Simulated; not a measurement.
# K2Si8Sn4, r2SCAN: a self-consistent calculation at fixed positions

Program: an electronic-structure code (development build), plane waves with its own PAW datasets. The cell is a known structure type with other elements put in, at an estimated volume, with no exact symmetry. It was generated, and needn't be a real material.

## Input

Lengths are in Å, energies in eV and positions fractional. Keys for the starting density, mixing and convergence are left out.

```yaml
crystal:
  lattice:
    - [-4.2465025, 4.2565145, 3.90622788]
    - [4.22208974, -4.22737028, 3.84829003]
    - [4.22412117, 4.20498895, -3.87469966]
  atoms:
    - { symbol: K, position: [0.454454, 0.017547, 0.519172] }
    - { symbol: K, position: [0.953576, 0.417442, 0.456254] }
    - { symbol: Si, position: [0.201198, 0.179522, 0.299804] }
    - { symbol: Si, position: [0.7947, 0.100602, 0.987383] }
    - { symbol: Si, position: [0.920513, 0.900764, 0.663064] }
    - { symbol: Si, position: [0.052785, 0.772859, 0.014627] }
    - { symbol: Si, position: [0.782009, 0.498103, 0.056227] }
    - { symbol: Si, position: [0.296862, 0.267083, 0.756258] }
    - { symbol: Si, position: [0.48859, 0.752869, 0.002604] }
    - { symbol: Si, position: [0.562607, 0.584611, 0.33177] }
    - { symbol: Sn, position: [0.667268, 0.634268, 0.717043] }
    - { symbol: Sn, position: [0.426123, 0.128139, 0.015344] }
    - { symbol: Sn, position: [0.871158, 0.843577, 0.223501] }
    - { symbol: Sn, position: [0.152972, 0.455635, 0.013994] }
kpoints:
  mp_grid: { grid: [3, 3, 3], shift: [0.0, 0.5, 0.5] }
magnetization:
  spin_polarized: false
scf:
  occupations: { method: fermi_dirac }
  lower_state_search: "off"
hamiltonian:
  pseudopotentials: { kind: paw }
  xc: r2scan
basis:
  ecutwfc: 500
```

## Result

- Free energy: -32336.4564 eV per cell, -2309.7469 eV per atom (its zero depends on the PAW datasets)
- Energy extrapolated to zero smearing: -32336.3596 eV per cell
- Valence electrons: 106
- k-points at the start of the run: 14
- Spin: not polarised

Electrons near each atom are the smooth valence density's integral over a sphere (radii in Å: K 1.40, Si 1.40, Sn 1.40). The spheres may overlap, only waves up to 11 Å⁻¹ are summed, and the values aren't ionic charges.

| Atom | Electrons |
|---|---|
| K 1 | 7.96 |
| K 2 | 7.93 |
| Si 3 | 3.44 |
| Si 4 | 3.30 |
| Si 5 | 3.55 |
| Si 6 | 3.87 |
| Si 7 | 3.98 |
| Si 8 | 3.38 |
| Si 9 | 3.48 |
| Si 10 | 3.46 |
| Sn 11 | 12.70 |
| Sn 12 | 12.45 |
| Sn 13 | 13.14 |
| Sn 14 | 12.49 |

Long-wave Fourier components of the smooth valence density, as its integral over the cell times exp(-iG·r), in electrons:

| h k l | d, Å | Re | Im |
|---|---|---|---|
| 1 -1 0 | 5.993 | 11.0 | -6.84 |
| 0 0 1 | 5.962 | 16.4 | -4.43 |
| 1 0 0 | 5.738 | -0.40 | 5.25 |
| 1 0 -1 | 5.730 | 1.41 | 1.82 |
| 0 1 -1 | 5.696 | -1.60 | 2.98 |
| 0 1 0 | 5.694 | -2.85 | 4.03 |
| 1 -1 1 | 4.231 | 1.00 | 2.85 |
| 1 -1 -1 | 4.223 | 0.08 | -0.39 |
| 1 1 -1 | 3.877 | -18.0 | 17.3 |
| 2 -1 0 | 3.418 | 6.07 | 28.0 |
| 2 -1 -1 | 3.415 | 8.61 | 15.9 |
| 1 0 1 | 3.399 | -1.60 | -21.0 |
| 1 0 -2 | 3.394 | -8.27 | -22.9 |
| 1 -2 1 | 3.393 | 1.63 | -19.4 |

This state isn't known to be the ground state.
